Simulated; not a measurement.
# O4In2Li2, PBE: a self-consistent calculation at fixed positions

Program: an electronic-structure code (development build), plane waves with its own PAW datasets. The cell is a crystal's, with a point defect. It was generated, and needn't be a real material.

## Input

Lengths are in Å, energies in eV and positions fractional. Keys for the starting density, mixing and convergence are left out.

```yaml
crystal:
  lattice:
    - [-0.022431, 4.427526, -0.042286]
    - [4.520168, -0.022431, 0.015484]
    - [2.232338, 2.247692, -4.754589]
  atoms:
    - { symbol: O, position: [0.987609, 0.996215, 0.978645] }
    - { symbol: In, position: [0.737625, 0.246931, 0.501362] }
    - { symbol: Li, position: [0.512791, 0.519895, 0.983556] }
    - { symbol: Li, position: [0.258, 0.750059, 0.489177] }
    - { symbol: O, position: [0.243819, 0.249129, 0.519699] }
    - { symbol: O, position: [0.006385, 0.480935, 0.01214] }
    - { symbol: In, position: [0.475379, 0.987328, 0.993239] }
    - { symbol: O, position: [0.759556, 0.727143, 0.478257] }
kpoints:
  mp_grid: { grid: [5, 5, 4], shift: [0.5, 0.5, 0.5] }
magnetization:
  spin_polarized: false
scf:
  occupations: { method: methfessel_paxton, width: 0.0502 }
  lower_state_search: "off"
hamiltonian:
  pseudopotentials: { kind: paw }
  xc: pbe
basis:
  ecutwfc: 420
```

## Result

- Free energy: -13866.9362 eV per cell, -1733.3670 eV per atom (its zero depends on the PAW datasets)
- Energy extrapolated to zero smearing: -13866.9361 eV per cell
- Valence electrons: 56
- k-points at the start of the run: 50
- Spin: not polarised

Electrons near each atom are the smooth valence density's integral over a sphere (radii in Å: O 0.95, In 1.40, Li 1.40). The spheres may overlap, only waves up to 11 Å⁻¹ are summed, and the values aren't ionic charges.

| Atom | Electrons |
|---|---|
| O 1 | 5.39 |
| In 2 | 11.69 |
| Li 3 | 3.22 |
| Li 4 | 2.97 |
| O 5 | 5.53 |
| O 6 | 5.41 |
| In 7 | 11.71 |
| O 8 | 5.54 |

Long-wave Fourier components of the smooth valence density, as the integral over the cell of the density times exp(-iG·r), in electrons:

| h k l | d, Å | Re | Im |
|---|---|---|---|
| 0 0 1 | 4.740 | -0.13 | 0.90 |
| 0 1 0 | 4.091 | 6.56 | -6.62 |
| 0 1 1 | 4.069 | 9.05 | 9.03 |
| 1 0 1 | 4.041 | 0.34 | -8.47 |
| 1 0 0 | 3.982 | -1.31 | 5.97 |
| 1 -1 0 | 3.178 | -6.53 | -0.62 |
| 1 1 1 | 3.147 | -6.39 | -1.38 |
| 1 -1 1 | 2.663 | -4.69 | 2.10 |
| 1 1 2 | 2.633 | -4.32 | -0.39 |
| 1 -1 -1 | 2.618 | -4.45 | 0.81 |
| 1 1 0 | 2.611 | -4.55 | -1.64 |
| 0 1 -1 | 2.598 | 4.08 | 4.16 |
| 1 0 2 | 2.596 | -2.29 | 3.57 |
| 0 1 2 | 2.582 | 1.69 | -2.78 |

This state isn't known to be the ground state.
